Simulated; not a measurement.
# Ni3V, PBEsol +U: a self-consistent calculation at fixed positions

Program: an electronic-structure code (development build), plane waves with its own PAW datasets. The cell is strained, with displaced atoms. It was generated, and needn't be a real material.

## Input

Lengths are in Å, energies in eV and positions fractional. Keys for the starting density, mixing and convergence are left out.

```yaml
crystal:
  lattice:
    - [0.100623, 3.619656, -0.046141]
    - [3.40867, 0.100623, -0.009651]
    - [1.764488, 1.907193, -3.637785]
  atoms:
    - { symbol: Ni, position: [0.721394, 0.244338, 0.501513], spin: 2, spin_axis: [1.0, 0.0, 0.0] }
    - { symbol: Ni, position: [0.236932, 0.757769, 0.472345], spin: 2, spin_axis: [-0.5, 0.86602, 0.0] }
    - { symbol: Ni, position: [0.572072, 0.471213, 0.963046], spin: 2, spin_axis: [-0.49999, -0.86603, 0.0] }
    - { symbol: V, position: [0.984333, 0.987156, 0.943916], spin: 2, spin_axis: [1.0, 1.0e-05, 0.0] }
kpoints:
  mp_grid: { grid: [6, 6, 5], shift: [0.0, 0.0, 0.0] }
magnetization:
  noncollinear: true
  spin_orbit: false
scf:
  occupations: { method: fermi_dirac }
hamiltonian:
  pseudopotentials: { kind: paw }
  xc: pbesol
  hubbard:
    projectors: all-electron-ortho-atomic
    sites:
      - { species: Ni, l: d, u_eff: 3.78 }
      - { species: V, l: d, u_eff: 2.82 }
basis:
  ecutwfc: 420
```

## Result

- Free energy: -20291.7442 eV per cell, -5072.9361 eV per atom (its zero depends on the PAW datasets)
- Energy extrapolated to zero smearing: -20291.7054 eV per cell
- Valence electrons: 67
- k-points at the start of the run: 180
- Spin: spinor wavefunctions
- Total spin moment of the cell: about (0.9, 0.0, 0.0) μB

Electrons near each atom are the smooth valence density's integral over a sphere (radii in Å: Ni 1.38, V 1.40). The spheres may overlap, only waves up to 11 Å⁻¹ are summed, and the values aren't ionic charges. The spin moments are the program's own, under a smooth weight round each atom that overlaps its neighbours', so an atom can show some of a neighbour's spin and they needn't add up to the total.

| Atom | Electrons | Spin moment (x, y, z), μB |
|---|---|---|
| Ni 1 | 18.14 | -0.15, 0.00, 0.00 |
| Ni 2 | 18.16 | -0.15, 0.00, 0.00 |
| Ni 3 | 18.27 | -0.03, 0.00, 0.00 |
| V 4 | 12.64 | 1.18, -0.02, 0.00 |

Eigenvalues of the Hubbard occupation matrices (spin and orbital together):

- Ni 1 3d: 0.84 0.85 0.87 0.89 0.90 0.90 0.92 0.92 0.92 0.95
- Ni 2 3d: 0.83 0.85 0.87 0.90 0.90 0.91 0.91 0.92 0.92 0.95
- Ni 3 3d: 0.82 0.88 0.89 0.89 0.90 0.90 0.91 0.91 0.94 0.94
- V 4 3d: 0.17 0.20 0.23 0.29 0.30 0.35 0.48 0.53 0.55 0.76

Long-wave Fourier components of the smooth valence density, as the integral over the cell of the density times exp(-iG·r), in electrons:

| h k l | d, Å | Re | Im |
|---|---|---|---|
| 0 0 1 | 3.609 | -6.21 | 4.24 |
| 1 0 1 | 3.265 | -7.15 | 6.74 |
| 1 0 0 | 3.199 | -5.40 | 6.88 |
| 0 1 1 | 3.084 | -3.66 | -1.92 |
| 0 1 0 | 3.074 | -4.04 | -1.83 |
| 1 1 1 | 2.552 | -5.73 | -1.94 |
| 1 -1 0 | 2.410 | -7.31 | -10.4 |
| 1 1 2 | 2.105 | 35.4 | 12.9 |
| 1 1 0 | 2.063 | 37.3 | 0.81 |
| 1 0 2 | 2.027 | -3.91 | 4.92 |
| 1 -1 1 | 2.017 | 35.5 | 2.49 |
| 1 -1 -1 | 1.992 | 32.8 | -8.64 |
| 1 0 -1 | 1.980 | 0.29 | 5.36 |
| 0 1 2 | 1.969 | -7.20 | -2.74 |

This state isn't known to be the ground state.
